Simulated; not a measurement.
# Ir3PtB2, PBE: a self-consistent calculation at fixed positions

Program: an electronic-structure code (development build), plane waves with its own PAW datasets. The cell is a known structure type with other elements put in, then strained and with its atoms displaced. It was generated, and needn't be a real material.

## Input

Lengths are in Å, energies in eV and positions fractional. Keys for the starting density, mixing and convergence are left out.

```yaml
crystal:
  lattice:
    - [2.597698, 4.473493, -0.0087]
    - [-2.490487, 4.411594, -0.030501]
    - [0.012917, -0.013409, 3.098737]
  atoms:
    - { symbol: Ir, position: [0.495095, 0.492054, 0.474671] }
    - { symbol: Ir, position: [0.477285, 0.985507, 0.498181] }
    - { symbol: Ir, position: [0.048893, 0.498561, 0.503422] }
    - { symbol: Pt, position: [0.948892, 0.013959, 0.967405] }
    - { symbol: B, position: [0.374649, 0.26766, 0.988221] }
    - { symbol: B, position: [0.694156, 0.663177, 0.995003] }
kpoints:
  mp_grid: { grid: [4, 4, 6], shift: [0.0, 0.5, 0.5] }
magnetization:
  spin_polarized: false
scf:
  occupations: { method: fermi_dirac }
  lower_state_search: "off"
hamiltonian:
  pseudopotentials: { kind: paw }
  xc: pbe
basis:
  ecutwfc: 420
```

## Result

- Free energy: -48637.2528 eV per cell, -8106.2088 eV per atom (its zero depends on the PAW datasets)
- Energy extrapolated to zero smearing: -48637.1670 eV per cell
- Valence electrons: 75
- k-points at the start of the run: 48
- Spin: not polarised

Electrons near each atom are the smooth valence density's integral over a sphere (radii in Å: Ir 1.40, Pt 1.40, B 1.15). The spheres may overlap, only waves up to 11 Å⁻¹ are summed, and the values aren't ionic charges.

| Atom | Electrons |
|---|---|
| Ir 1 | 16.68 |
| Ir 2 | 16.96 |
| Ir 3 | 16.74 |
| Pt 4 | 16.87 |
| B 5 | 3.76 |
| B 6 | 3.27 |

Long-wave Fourier components of the smooth valence density, as its integral over the cell times exp(-iG·r), in electrons:

| h k l | d, Å | Re | Im |
|---|---|---|---|
| 1 0 0 | 4.461 | -2.35 | -1.35 |
| 1 1 0 | 4.441 | -1.04 | 5.16 |
| 0 1 0 | 4.369 | -0.35 | -1.13 |
| 0 0 1 | 3.099 | -16.8 | 0.92 |
| 2 1 0 | 2.587 | 2.42 | 11.4 |
| 1 1 -1 | 2.552 | 15.6 | 0.57 |
| 1 0 1 | 2.549 | 15.3 | 10.3 |
| 1 -1 0 | 2.543 | 2.22 | 4.84 |
| 0 1 -1 | 2.542 | 16.2 | -4.06 |
| 1 0 -1 | 2.541 | 16.4 | 3.69 |
| 1 2 0 | 2.532 | 2.67 | -4.27 |
| 1 1 1 | 2.531 | 14.6 | 1.22 |
| 0 1 1 | 2.514 | 16.3 | 1.65 |
| 2 0 0 | 2.231 | 24.6 | 3.21 |

This state isn't known to be the ground state.
